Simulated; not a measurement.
# YbPb, PBE +U with spin-orbit coupling: a self-consistent calculation at fixed positions

Program: an electronic-structure code (development build), plane waves with its own PAW datasets. The cell is a known structure type with other elements put in, then strained and with its atoms displaced. It was generated, and needn't be a real material.

## Input

Lengths are in Å, energies in eV and positions fractional. Keys for the starting density, mixing and convergence are left out.

```yaml
crystal:
  lattice:
    - [0.06965, 2.991913, 3.047598]
    - [3.210775, 0.063768, 3.05348]
    - [3.164038, 2.951058, 0.110505]
  atoms:
    - { symbol: Yb, position: [0.516807, 0.495754, 0.498514] }
    - { symbol: Pb, position: [0.988572, 0.007684, 0.995381] }
kpoints:
  mp_grid: { grid: [5, 5, 5], shift: [0.0, 0.5, 0.0] }
magnetization:
  noncollinear: true
  spin_orbit: true
scf:
  occupations: { method: gaussian, width: 0.0187 }
hamiltonian:
  pseudopotentials: { kind: paw_fr }
  xc: pbe
  hubbard:
    projectors: all-electron-ortho-atomic
    sites: [{ species: Yb, l: f, u: 3.75, j: 0.59 }]
basis:
  ecutwfc: 420
```

## Result

- Free energy: -25755.8339 eV per cell, -12877.9170 eV per atom (its zero depends on the PAW datasets)
- Energy extrapolated to zero smearing: -25755.8336 eV per cell
- Valence electrons: 38
- k-points at the start of the run: 63
- Spin: spinor wavefunctions, with every site's spin moment under 0.01 μB

Electrons near each atom are the smooth valence density's integral over a sphere (radii in Å: Yb 1.40, Pb 1.40). The spheres may overlap, only waves up to 11 Å⁻¹ are summed, and the values aren't ionic charges.

| Atom | Electrons |
|---|---|
| Yb 1 | 22.16 |
| Pb 2 | 12.31 |

Eigenvalues of the Hubbard occupation matrices (spin and orbital together):

- Yb 1 4f: 0.97 0.97 0.97 0.97 0.98 0.98 0.98 0.98 1.00 1.00 1.00 1.00 1.00 1.00

Long-wave Fourier components of the smooth valence density, as its integral over the cell times exp(-iG·r), in electrons:

| h k l | d, Å | Re | Im |
|---|---|---|---|
| 1 1 1 | 3.587 | -9.17 | 1.73 |
| 0 1 0 | 3.483 | -9.15 | -0.90 |
| 1 0 0 | 3.483 | -9.08 | 2.51 |
| 0 0 1 | 3.416 | -9.12 | 0.09 |
| 0 1 1 | 3.151 | 24.8 | 0.46 |
| 1 1 0 | 2.992 | 23.8 | -1.11 |
| 1 0 1 | 2.938 | 23.4 | -0.81 |
| 1 2 1 | 2.212 | 18.2 | -0.54 |
| 1 1 2 | 2.156 | 17.7 | -0.38 |
| 1 -1 0 | 2.142 | 17.4 | -1.12 |
| 2 1 1 | 2.134 | 17.2 | -1.64 |
| 1 0 -1 | 2.130 | 17.4 | -1.26 |
| 0 1 -1 | 2.061 | 16.8 | -0.13 |
| 1 2 2 | 1.909 | -7.53 | 0.53 |

This state isn't known to be the ground state.
